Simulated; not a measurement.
# CB2TbNi2, r2SCAN: a self-consistent calculation at fixed positions

Program: an electronic-structure code (development build), plane waves with its own PAW datasets. The cell is strained, with displaced atoms. It was generated, and needn't be a real material.

## Input

Lengths are in Å, energies in eV and positions fractional. Keys for the starting density, mixing and convergence are left out.

```yaml
crystal:
  lattice:
    - [0.036515, 3.464733, 0.001454]
    - [3.456449, 0.036515, -0.008371]
    - [1.758809, 1.748484, -5.299604]
  atoms:
    - { symbol: C, position: [0.019626, 0.98918, 0.012473] }
    - { symbol: B, position: [0.148612, 0.102432, 0.733794] }
    - { symbol: B, position: [0.861, 0.820228, 0.287159] }
    - { symbol: Tb, position: [0.488133, 0.455807, 0.012774] }
    - { symbol: Ni, position: [0.777269, 0.215211, 0.503562] }
    - { symbol: Ni, position: [0.272675, 0.767907, 0.462719] }
kpoints:
  mp_grid: { grid: [6, 6, 4], shift: [0.5, 0.5, 0.0] }
magnetization:
  spin_polarized: false
scf:
  occupations: { method: fermi_dirac }
  lower_state_search: standard
hamiltonian:
  pseudopotentials: { kind: paw }
  xc: r2scan
total_charge: -2
basis:
  ecutwfc: 500
```

## Result

- Free energy: -22176.8379 eV per cell, -3696.1397 eV per atom (its zero depends on the PAW datasets)
- Energy extrapolated to zero smearing: -22176.7687 eV per cell
- Valence electrons: 67
- k-points at the start of the run: 72
- Spin: not polarised

Electrons near each atom are the smooth valence density's integral over a sphere (radii in Å: C 1.06, B 1.15, Tb 1.40, Ni 1.38). The spheres may overlap, only waves up to 11 Å⁻¹ are summed, and the values aren't ionic charges.

| Atom | Electrons |
|---|---|
| C 1 | 4.59 |
| B 2 | 3.52 |
| B 3 | 3.86 |
| Tb 4 | 17.41 |
| Ni 5 | 18.61 |
| Ni 6 | 18.66 |

Long-wave Fourier components of the smooth valence density, as its integral over the cell times exp(-iG·r), in electrons:

| h k l | d, Å | Re | Im |
|---|---|---|---|
| 0 0 1 | 5.296 | -13.9 | -4.94 |
| 1 0 0 | 3.293 | -7.41 | -1.39 |
| 1 0 1 | 3.292 | -11.8 | -0.49 |
| 0 1 1 | 3.290 | -8.51 | -2.29 |
| 0 1 0 | 3.281 | -2.62 | -2.50 |
| 0 0 2 | 2.648 | 34.5 | 3.52 |
| 0 1 2 | 2.476 | -11.7 | -2.12 |
| 1 0 -1 | 2.474 | -6.77 | -2.41 |
| 1 1 1 | 2.473 | -11.2 | 2.65 |
| 1 0 2 | 2.472 | -2.96 | 0.91 |
| 0 1 -1 | 2.464 | -16.0 | -3.30 |
| 1 -1 0 | 2.421 | -10.2 | 2.14 |
| 1 1 2 | 2.243 | 32.9 | 3.74 |
| 1 1 0 | 2.238 | 32.2 | 0.53 |

This state isn't known to be the ground state.
